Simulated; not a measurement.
# Tl6Ir4, PBE: a self-consistent calculation at fixed positions

Program: an electronic-structure code (development build), plane waves with its own PAW datasets. The cell is a known structure type with other elements put in, at an estimated volume. It was generated, and needn't be a real material.

## Input

Lengths are in Å, energies in eV and positions fractional. Keys for the starting density, mixing and convergence are left out.

```yaml
crystal:
  lattice:
    - [6.410913, 0.0, 0.0]
    - [0.0, 6.410913, 0.0]
    - [0.0, 0.0, 6.410913]
  atoms:
    - { symbol: Tl, position: [0.0, 0.5, 0.5] }
    - { symbol: Tl, position: [0.0, 0.5, 0.0] }
    - { symbol: Tl, position: [0.5, 0.0, 0.5] }
    - { symbol: Tl, position: [0.0, 0.0, 0.5] }
    - { symbol: Tl, position: [0.5, 0.0, 0.0] }
    - { symbol: Tl, position: [0.5, 0.5, 0.0] }
    - { symbol: Ir, position: [0.25, 0.25, 0.25] }
    - { symbol: Ir, position: [0.25, 0.75, 0.75] }
    - { symbol: Ir, position: [0.75, 0.75, 0.25] }
    - { symbol: Ir, position: [0.75, 0.25, 0.75] }
kpoints:
  mp_grid: { grid: [3, 3, 3], shift: [0.5, 0.5, 0.5] }
magnetization:
  spin_polarized: false
scf:
  occupations: { method: fermi_dirac }
  lower_state_search: "off"
hamiltonian:
  pseudopotentials: { kind: paw }
  xc: pbe
basis:
  ecutwfc: 420
```

## Result

- Free energy: -116397.8381 eV per cell, -11639.7838 eV per atom (its zero depends on the PAW datasets)
- Energy extrapolated to zero smearing: -116397.7390 eV per cell
- Valence electrons: 146
- k-points at the start of the run: 4
- Spin: not polarised

Electrons near each atom are the smooth valence density's integral over a sphere (radii in Å: Tl 1.40, Ir 1.40). The spheres may overlap, only waves up to 11 Å⁻¹ are summed, and the values aren't ionic charges.

| Atom | Electrons |
|---|---|
| Tl 1 | 11.38 |
| Tl 2 | 11.38 |
| Tl 3 | 11.38 |
| Tl 4 | 11.38 |
| Tl 5 | 11.38 |
| Tl 6 | 11.38 |
| Ir 7 | 15.87 |
| Ir 8 | 15.87 |
| Ir 9 | 15.87 |
| Ir 10 | 15.87 |

Long-wave Fourier components of the smooth valence density, as its integral over the cell times exp(-iG·r), in electrons:

| h k l | d, Å | Re | Im |
|---|---|---|---|
| 0 1 1 | 4.533 | -18.9 | 0.00 |
| 0 1 -1 | 4.533 | -18.9 | 0.00 |
| 1 0 1 | 4.533 | -18.9 | 0.00 |
| 1 0 -1 | 4.533 | -18.9 | 0.00 |
| 1 1 0 | 4.533 | -18.9 | 0.00 |
| 1 -1 0 | 4.533 | -18.9 | 0.00 |
| 1 1 1 | 3.701 | 0.00 | 47.5 |
| 1 1 -1 | 3.701 | 0.00 | -47.5 |
| 1 -1 1 | 3.701 | 0.00 | -47.5 |
| 1 -1 -1 | 3.701 | 0.00 | 47.5 |
| 0 0 2 | 3.205 | 1.79 | 0.00 |
| 0 2 0 | 3.205 | 1.79 | 0.00 |
| 2 0 0 | 3.205 | 1.79 | 0.00 |
| 1 1 2 | 2.617 | -11.6 | 0.00 |

This state isn't known to be the ground state.
